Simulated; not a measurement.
# Rb3F6Bi, PBE: a self-consistent calculation at fixed positions

Program: an electronic-structure code (development build), plane waves with its own PAW datasets. The cell is a known structure type with other elements put in, then strained and with its atoms displaced. It was generated, and needn't be a real material.

## Input

Lengths are in Å, energies in eV and positions fractional. Keys for the starting density, mixing and convergence are left out.

```yaml
crystal:
  lattice:
    - [0.009306, 4.819647, 4.833982]
    - [4.854253, 0.024042, 4.819245]
    - [4.863609, 4.814266, 0.014686]
  atoms:
    - { symbol: Rb, position: [0.508408, 0.483475, 0.522092] }
    - { symbol: F, position: [0.784236, 0.186504, 0.265582] }
    - { symbol: F, position: [0.213771, 0.77226, 0.229064] }
    - { symbol: F, position: [0.212907, 0.767757, 0.790368] }
    - { symbol: F, position: [0.832754, 0.208265, 0.751308] }
    - { symbol: F, position: [0.264021, 0.223392, 0.764837] }
    - { symbol: F, position: [0.725093, 0.787527, 0.217994] }
    - { symbol: Bi, position: [0.005673, 0.004442, 0.016089] }
    - { symbol: Rb, position: [0.18674, 0.263641, 0.250955] }
    - { symbol: Rb, position: [0.726054, 0.720711, 0.81517] }
kpoints:
  mp_grid: { grid: [3, 3, 3], shift: [0.5, 0.5, 0.5] }
magnetization:
  spin_polarized: false
scf:
  occupations: { method: fermi_dirac }
  lower_state_search: "off"
hamiltonian:
  pseudopotentials: { kind: paw }
  xc: pbe
basis:
  ecutwfc: 420
```

## Result

- Free energy: -27057.1203 eV per cell, -2705.7120 eV per atom (its zero depends on the PAW datasets)
- Energy extrapolated to zero smearing: -27057.1203 eV per cell
- Valence electrons: 84
- k-points at the start of the run: 14
- Spin: not polarised

Electrons near each atom are the smooth valence density's integral over a sphere (radii in Å: Rb 1.40, F 0.96, Bi 1.40). The spheres may overlap, only waves up to 11 Å⁻¹ are summed, and the values aren't ionic charges.

| Atom | Electrons |
|---|---|
| Rb 1 | 7.55 |
| F 2 | 6.72 |
| F 3 | 6.74 |
| F 4 | 6.68 |
| F 5 | 6.72 |
| F 6 | 6.69 |
| F 7 | 6.67 |
| Bi 8 | 12.88 |
| Rb 9 | 7.43 |
| Rb 10 | 7.42 |

Long-wave Fourier components of the smooth valence density, as its integral over the cell times exp(-iG·r), in electrons:

| h k l | d, Å | Re | Im |
|---|---|---|---|
| 1 1 1 | 5.591 | 5.93 | -1.67 |
| 1 0 0 | 5.577 | 12.7 | -0.33 |
| 0 0 1 | 5.568 | 11.5 | -0.77 |
| 0 1 0 | 5.554 | 11.8 | -0.55 |
| 0 1 1 | 4.854 | 18.6 | 2.62 |
| 1 1 0 | 4.819 | 18.1 | -3.50 |
| 1 0 1 | 4.805 | 19.0 | -3.52 |
| 1 1 2 | 3.421 | 11.1 | -1.11 |
| 1 0 -1 | 3.420 | 10.4 | 1.29 |
| 1 2 1 | 3.420 | 12.2 | -1.15 |
| 2 1 1 | 3.413 | 12.7 | 1.50 |
| 1 -1 0 | 3.408 | 13.8 | 5.51 |
| 0 1 -1 | 3.392 | 10.9 | 8.76 |
| 1 2 2 | 2.927 | 1.71 | -1.44 |

This state isn't known to be the ground state.
